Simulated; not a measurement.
# O6W2, r2SCAN with spin-orbit coupling: a self-consistent calculation at fixed positions

Program: an electronic-structure code (development build), plane waves with its own PAW datasets. The cell is strained, with displaced atoms. It was generated, and needn't be a real material.

## Input

Lengths are in Å, energies in eV and positions fractional. Keys for the starting density, mixing and convergence are left out.

```yaml
crystal:
  lattice:
    - [5.67758052, -0.03044873, -0.01078604]
    - [-0.03044873, 5.60324419, -0.02594091]
    - [-0.00726767, -0.01747908, 3.7690402]
  atoms:
    - { symbol: O, position: [0.25150835, 0.24183213, 0.4753449] }
    - { symbol: O, position: [0.74687939, 0.74532684, 0.51379819] }
    - { symbol: W, position: [0.2487395, 0.2484564, 0.93338582], spin: 1, spin_axis: [-0.00193, -0.00464, 0.99999] }
    - { symbol: W, position: [0.75216245, 0.75201621, 0.0638304], spin: 1, spin_axis: [-0.00193, -0.00464, 0.99999] }
    - { symbol: O, position: [0.00180236, 0.00385949, 0.99143582] }
    - { symbol: O, position: [0.49480421, 0.998892, 0.99609509] }
    - { symbol: O, position: [0.49856107, 0.49799389, 8.242e-05] }
    - { symbol: O, position: [0.99991059, 0.50335514, 0.00367304] }
kpoints:
  mp_grid: { grid: [3, 3, 5], shift: [0.5, 0.0, 0.0] }
magnetization:
  noncollinear: true
  spin_orbit: true
scf:
  occupations: { method: fermi_dirac, width: 0.0297 }
hamiltonian:
  pseudopotentials: { kind: paw_fr }
  xc: r2scan
basis:
  ecutwfc: 500
```

## Result

- Free energy: -24158.5887 eV per cell, -3019.8236 eV per atom (its zero depends on the PAW datasets)
- Energy extrapolated to zero smearing: -24158.5887 eV per cell
- Valence electrons: 64
- k-points at the start of the run: 45
- Spin: spinor wavefunctions, with every site's spin moment under 0.01 μB

Electrons near each atom are the smooth valence density's integral over a sphere (radii in Å: O 0.95, W 1.40). The spheres may overlap, only waves up to 11 Å⁻¹ are summed, and the values aren't ionic charges.

| Atom | Electrons |
|---|---|
| O 1 | 5.89 |
| O 2 | 5.92 |
| W 3 | 13.16 |
| W 4 | 13.14 |
| O 5 | 5.72 |
| O 6 | 5.69 |
| O 7 | 5.70 |
| O 8 | 5.69 |

Long-wave Fourier components of the smooth valence density, as the integral over the cell of the density times exp(-iG·r), in electrons:

| h k l | d, Å | Re | Im |
|---|---|---|---|
| 1 0 0 | 5.677 | 0.06 | -0.32 |
| 0 1 0 | 5.603 | 0.36 | -0.06 |
| 1 -1 0 | 4.010 | 28.2 | -0.60 |
| 1 1 0 | 3.966 | -28.0 | -0.56 |
| 0 0 1 | 3.769 | 26.0 | 0.07 |
| 1 0 -1 | 3.146 | -4.60 | -0.23 |
| 0 1 -1 | 3.141 | -4.82 | -0.44 |
| 1 0 1 | 3.134 | 5.13 | -0.20 |
| 0 1 1 | 3.114 | 4.88 | 0.40 |
| 2 0 0 | 2.839 | -4.57 | 0.27 |
| 0 2 0 | 2.801 | -4.45 | -0.88 |
| 1 -1 1 | 2.752 | 3.26 | 0.13 |
| 1 1 -1 | 2.745 | -3.37 | -0.12 |
| 1 -1 -1 | 2.741 | 3.30 | 0.07 |

This state isn't known to be the ground state.
